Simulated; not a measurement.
# Ga4Sr4Sn4, a composed functional: a self-consistent calculation at fixed positions

Program: an electronic-structure code (development build), plane waves with its own PAW datasets. The cell is disordered. It was generated, and needn't be a real material.

## Input

Lengths are in Å, energies in eV and positions fractional. Keys for the starting density, mixing and convergence are left out.

```yaml
crystal:
  lattice:
    - [8.335143, -0.465941, -0.182935]
    - [1.159056, 7.610781, 0.54221]
    - [-0.782001, 0.070293, 5.835797]
  atoms:
    - { symbol: Ga, position: [0.734231, 0.515641, 0.948694] }
    - { symbol: Ga, position: [0.007348, 0.210567, 0.558933] }
    - { symbol: Ga, position: [0.139763, 0.520743, 0.586238] }
    - { symbol: Ga, position: [0.444482, 0.642867, 0.58931] }
    - { symbol: Sr, position: [0.374771, 0.532601, 0.069726] }
    - { symbol: Sr, position: [0.761478, 0.118168, 0.11062] }
    - { symbol: Sn, position: [0.523016, 0.875964, 0.268391] }
    - { symbol: Sn, position: [0.055359, 0.343767, 0.083165] }
    - { symbol: Sn, position: [0.750577, 0.835936, 0.707613] }
    - { symbol: Sn, position: [0.309399, 0.984292, 0.82107] }
    - { symbol: Sr, position: [0.142419, 0.884876, 0.302844] }
    - { symbol: Sr, position: [0.531304, 0.236262, 0.558951] }
kpoints:
  mp_grid: { grid: [3, 3, 3], shift: [0.0, 0.5, 0.0] }
magnetization:
  spin_polarized: false
scf:
  occupations: { method: methfessel_paxton, width: 0.0368 }
  lower_state_search: "off"
hamiltonian:
  pseudopotentials: { kind: paw }
  xc: { exchange: { pbe: 0.35, b88: 0.65 }, correlation: vwn5 }
basis:
  ecutwfc: 420
```

## Result

- Free energy: -54061.1452 eV per cell, -4505.0954 eV per atom (its zero depends on the PAW datasets)
- Energy extrapolated to zero smearing: -54061.1448 eV per cell
- Valence electrons: 148
- k-points at the start of the run: 14
- Spin: not polarised

Electrons near each atom are the smooth valence density's integral over a sphere (radii in Å: Ga 1.40, Sr 1.40, Sn 1.40). The spheres may overlap, only waves up to 11 Å⁻¹ are summed, and the values aren't ionic charges.

| Atom | Electrons |
|---|---|
| Ga 1 | 11.88 |
| Ga 2 | 11.84 |
| Ga 3 | 11.83 |
| Ga 4 | 12.05 |
| Sr 5 | 8.15 |
| Sr 6 | 8.17 |
| Sn 7 | 12.41 |
| Sn 8 | 12.27 |
| Sn 9 | 12.24 |
| Sn 10 | 12.29 |
| Sr 11 | 8.12 |
| Sr 12 | 8.10 |

Long-wave Fourier components of the smooth valence density, as its integral over the cell times exp(-iG·r), in electrons:

| h k l | d, Å | Re | Im |
|---|---|---|---|
| 1 0 0 | 8.204 | -6.58 | -6.22 |
| 0 1 0 | 7.661 | -2.53 | 4.15 |
| 1 1 0 | 5.916 | -5.99 | -22.9 |
| 0 0 1 | 5.800 | -5.40 | 11.8 |
| 1 -1 0 | 5.329 | -7.28 | 31.9 |
| 1 0 -1 | 5.144 | 2.77 | 13.2 |
| 0 1 1 | 4.806 | -9.67 | -12.2 |
| 0 1 -1 | 4.461 | -0.65 | 0.33 |
| 1 0 1 | 4.412 | -1.03 | 11.1 |
| 1 -1 -1 | 4.277 | -9.99 | -27.4 |
| 1 1 -1 | 4.265 | -5.20 | -6.03 |
| 2 0 0 | 4.102 | 4.40 | -10.4 |
| 1 1 1 | 4.028 | -3.45 | -18.9 |
| 0 2 0 | 3.830 | 11.1 | 6.34 |

This state isn't known to be the ground state.
